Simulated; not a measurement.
# SrO6GeTe, LDA with spin-orbit coupling: a self-consistent calculation at fixed positions

Program: an electronic-structure code (development build), plane waves with its own PAW datasets. The cell is strained, with displaced atoms. It was generated, and needn't be a real material.

## Input

Lengths are in Å, energies in eV and positions fractional. Keys for the starting density, mixing and convergence are left out.

```yaml
crystal:
  lattice:
    - [2.49794, 4.460975, -0.044083]
    - [-2.430212, 4.421873, -0.058099]
    - [0.014952, -0.062934, 5.170077]
  atoms:
    - { symbol: Sr, position: [0.007697, 0.996289, 0.00838] }
    - { symbol: O, position: [0.374775, 0.627581, 0.311764] }
    - { symbol: O, position: [0.002204, 0.378587, 0.305705] }
    - { symbol: O, position: [0.62708, 0.00452, 0.31366] }
    - { symbol: O, position: [0.992509, 0.624137, 0.686122] }
    - { symbol: O, position: [0.617093, 0.38252, 0.682316] }
    - { symbol: O, position: [0.380636, 0.001253, 0.690791] }
    - { symbol: Ge, position: [0.669479, 0.656327, 0.501666] }
    - { symbol: Te, position: [0.331325, 0.338522, 0.498258] }
kpoints:
  mp_grid: { grid: [4, 4, 4], shift: [0.5, 0.5, 0.5] }
magnetization:
  noncollinear: true
  spin_orbit: true
scf:
  occupations: { method: fermi_dirac }
hamiltonian:
  pseudopotentials: { kind: paw_fr }
  xc: lda
basis:
  ecutwfc: 420
```

## Result

- Free energy: -17822.6813 eV per cell, -1980.2979 eV per atom (its zero depends on the PAW datasets)
- Energy extrapolated to zero smearing: -17822.6813 eV per cell
- Valence electrons: 76
- k-points at the start of the run: 32
- Spin: spinor wavefunctions, with every site's spin moment under 0.01 μB

Electrons near each atom are the smooth valence density's integral over a sphere (radii in Å: Sr 1.40, O 0.95, Ge 1.40, Te 1.40). The spheres may overlap, only waves up to 11 Å⁻¹ are summed, and the values aren't ionic charges.

| Atom | Electrons |
|---|---|
| Sr 1 | 8.09 |
| O 2 | 5.85 |
| O 3 | 5.87 |
| O 4 | 5.85 |
| O 5 | 5.88 |
| O 6 | 5.88 |
| O 7 | 5.82 |
| Ge 8 | 15.11 |
| Te 9 | 16.23 |

Long-wave Fourier components of the smooth valence density, as the integral over the cell of the density times exp(-iG·r), in electrons:

| h k l | d, Å | Re | Im |
|---|---|---|---|
| 0 0 1 | 5.169 | -29.7 | -0.53 |
| 1 1 0 | 4.440 | -8.91 | 0.34 |
| 1 0 0 | 4.338 | -9.19 | -0.54 |
| 0 1 0 | 4.280 | -10.3 | -0.32 |
| 1 1 -1 | 3.408 | 15.8 | 0.36 |
| 1 0 -1 | 3.333 | 17.0 | 0.03 |
| 1 1 1 | 3.329 | 16.2 | -0.85 |
| 0 1 -1 | 3.324 | 17.9 | 0.37 |
| 1 0 1 | 3.312 | 16.3 | -1.27 |
| 0 1 1 | 3.270 | 17.0 | -0.16 |
| 0 0 2 | 2.584 | 3.47 | -0.76 |
| 2 1 0 | 2.555 | 8.47 | -0.36 |
| 1 2 0 | 2.520 | 9.33 | 1.10 |
| 1 -1 0 | 2.464 | 8.95 | -0.69 |

This state isn't known to be the ground state.
